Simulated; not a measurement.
# Ba2GdCu2Se6, r2SCAN: a self-consistent calculation at fixed positions

Program: an electronic-structure code (development build), plane waves with its own PAW datasets. The cell is a crystal's, with a point defect. It was generated, and needn't be a real material.

## Input

Lengths are in Å, energies in eV and positions fractional. Keys for the starting density, mixing and convergence are left out.

```yaml
crystal:
  lattice:
    - [4.280224, -0.025366, 0.027922]
    - [2.182228, -7.027081, 0.006234]
    - [-0.071203, -0.011868, -10.454114]
  atoms:
    - { symbol: Ba, position: [0.75365, 0.506033, 0.750116] }
    - { symbol: Ba, position: [0.279698, 0.481408, 0.253946] }
    - { symbol: Gd, position: [0.976769, 0.001147, 0.489586] }
    - { symbol: Cu, position: [0.457697, 0.062227, 0.753982] }
    - { symbol: Cu, position: [0.528351, 0.942551, 0.246876] }
    - { symbol: Se, position: [0.352432, 0.280214, 0.932915] }
    - { symbol: Se, position: [0.630911, 0.73448, 0.437113] }
    - { symbol: Se, position: [0.654415, 0.725846, 0.055615] }
    - { symbol: Se, position: [0.36454, 0.284308, 0.561717] }
    - { symbol: Se, position: [0.077685, 0.858097, 0.752001] }
    - { symbol: Se, position: [0.926117, 0.12919, 0.247052] }
kpoints:
  mp_grid: { grid: [5, 3, 2], shift: [0.5, 0.0, 0.5] }
magnetization:
  spin_polarized: false
scf:
  occupations: { method: fermi_dirac, width: 0.0633 }
  lower_state_search: standard
hamiltonian:
  pseudopotentials: { kind: paw }
  xc: r2scan
total_charge: 1
basis:
  ecutwfc: 500
```

## Result

- Free energy: -67418.8284 eV per cell, -6128.9844 eV per atom (its zero depends on the PAW datasets)
- Energy extrapolated to zero smearing: -67418.7198 eV per cell
- Valence electrons: 171
- k-points at the start of the run: 15
- Spin: not polarised

Electrons near each atom are the smooth valence density's integral over a sphere (radii in Å: Ba 1.40, Gd 1.40, Cu 1.40, Se 1.40). The spheres may overlap, only waves up to 11 Å⁻¹ are summed, and the values aren't ionic charges.

| Atom | Electrons |
|---|---|
| Ba 1 | 7.34 |
| Ba 2 | 7.30 |
| Gd 3 | 15.74 |
| Cu 4 | 18.33 |
| Cu 5 | 18.39 |
| Se 6 | 14.80 |
| Se 7 | 15.07 |
| Se 8 | 14.74 |
| Se 9 | 15.03 |
| Se 10 | 14.94 |
| Se 11 | 15.05 |

Long-wave Fourier components of the smooth valence density, as its integral over the cell times exp(-iG·r), in electrons:

| h k l | d, Å | Re | Im |
|---|---|---|---|
| 0 0 1 | 10.453 | -15.7 | -0.16 |
| 0 1 0 | 7.014 | 43.4 | -0.10 |
| 0 1 1 | 5.831 | -2.52 | -2.82 |
| 0 1 -1 | 5.818 | -25.8 | 3.41 |
| 0 0 2 | 5.227 | -21.0 | 3.85 |
| 0 1 2 | 4.196 | -29.8 | 3.44 |
| 0 1 -2 | 4.186 | -29.2 | -0.51 |
| 1 1 0 | 4.107 | -29.4 | 3.00 |
| 1 0 0 | 4.080 | -28.9 | 0.41 |
| 1 1 -1 | 3.839 | 4.03 | -0.37 |
| 1 0 -1 | 3.818 | -34.1 | -0.80 |
| 1 1 1 | 3.807 | -32.5 | -3.91 |
| 1 0 1 | 3.784 | 13.2 | -1.01 |
| 0 2 0 | 3.507 | -5.26 | 3.10 |

This state isn't known to be the ground state.
